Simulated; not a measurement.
# Sn2Tl8Ga6, r2SCAN: a self-consistent calculation at fixed positions

Program: an electronic-structure code (development build), plane waves with its own PAW datasets. The cell is a slab in vacuum. It was generated, and needn't be a real material.

## Input

Lengths are in Å, energies in eV and positions fractional. Keys for the starting density, mixing and convergence are left out.

```yaml
crystal:
  lattice:
    - [8.468839, 0.0, 0.0]
    - [3.927321, -7.242512, 0.0]
    - [0.0, 0.0, 22.87996026]
  atoms:
    - { symbol: Sn, position: [0.759661, 0.817837, 0.52439802] }
    - { symbol: Sn, position: [0.461046, 0.472771, 0.38155378] }
    - { symbol: Tl, position: [0.367414, 0.167326, 0.46243878] }
    - { symbol: Tl, position: [0.678953, 0.218788, 0.61234603] }
    - { symbol: Tl, position: [0.193031, 0.974123, 0.37150414] }
    - { symbol: Tl, position: [0.482049, 0.611957, 0.52382156] }
    - { symbol: Tl, position: [0.863747, 0.422768, 0.44215971] }
    - { symbol: Tl, position: [0.169281, 0.468162, 0.59397546] }
    - { symbol: Tl, position: [0.0481, 0.031935, 0.53081183] }
    - { symbol: Tl, position: [0.754134, 0.961609, 0.37979832] }
    - { symbol: Ga, position: [0.670682, 0.199244, 0.47579139] }
    - { symbol: Ga, position: [0.967918, 0.887037, 0.62849586] }
    - { symbol: Ga, position: [0.868267, 0.437916, 0.5777227] }
    - { symbol: Ga, position: [0.559843, 0.762036, 0.42614645] }
    - { symbol: Ga, position: [0.423971, 0.996002, 0.60203356] }
    - { symbol: Ga, position: [0.123087, 0.632557, 0.4502981] }
kpoints:
  mp_grid: { grid: [3, 3, 1], shift: [0.0, 0.0, 0.0] }
magnetization:
  spin_polarized: false
scf:
  occupations: { method: fermi_dirac }
  lower_state_search: "off"
hamiltonian:
  pseudopotentials: { kind: paw }
  xc: r2scan
efield:
  axis: 3
  dipole_correction: true
basis:
  ecutwfc: 500
```

## Result

- Free energy: -126481.1648 eV per cell, -7905.0728 eV per atom (its zero depends on the PAW datasets)
- Energy extrapolated to zero smearing: -126481.0177 eV per cell
- Valence electrons: 210
- k-points at the start of the run: 5
- Spin: not polarised

Electrons near each atom are the smooth valence density's integral over a sphere (radii in Å: Sn 1.40, Tl 1.40, Ga 1.40). The spheres may overlap, only waves up to 11 Å⁻¹ are summed, and the values aren't ionic charges.

| Atom | Electrons |
|---|---|
| Sn 1 | 12.16 |
| Sn 2 | 12.07 |
| Tl 3 | 11.27 |
| Tl 4 | 11.28 |
| Tl 5 | 11.18 |
| Tl 6 | 11.27 |
| Tl 7 | 11.27 |
| Tl 8 | 11.23 |
| Tl 9 | 11.28 |
| Tl 10 | 11.23 |
| Ga 11 | 11.91 |
| Ga 12 | 11.76 |
| Ga 13 | 11.78 |
| Ga 14 | 11.91 |
| Ga 15 | 11.56 |
| Ga 16 | 11.64 |

Long-wave Fourier components of the smooth valence density, as its integral over the cell times exp(-iG·r), in electrons:

| h k l | d, Å | Re | Im |
|---|---|---|---|
| 0 0 1 | 22.880 | -179 | -1.64 |
| 0 0 2 | 11.440 | 104 | 2.00 |
| 0 0 3 | 7.627 | -21.7 | -1.73 |
| 1 0 0 | 7.445 | -6.22 | 18.4 |
| 0 1 0 | 7.242 | 10.8 | 3.19 |
| 1 1 0 | 7.175 | 7.24 | 9.57 |
| 1 0 1 | 7.079 | 1.45 | -3.44 |
| 1 0 -1 | 7.079 | 10.6 | -31.0 |
| 0 1 1 | 6.905 | 0.70 | -0.66 |
| 0 1 -1 | 6.905 | -11.9 | -4.28 |
| 1 1 1 | 6.846 | -8.66 | -10.9 |
| 1 1 -1 | 6.846 | 2.27 | -0.80 |
| 1 0 2 | 6.240 | 0.73 | -6.95 |
| 1 0 -2 | 6.240 | -11.1 | 34.8 |

This state isn't known to be the ground state.
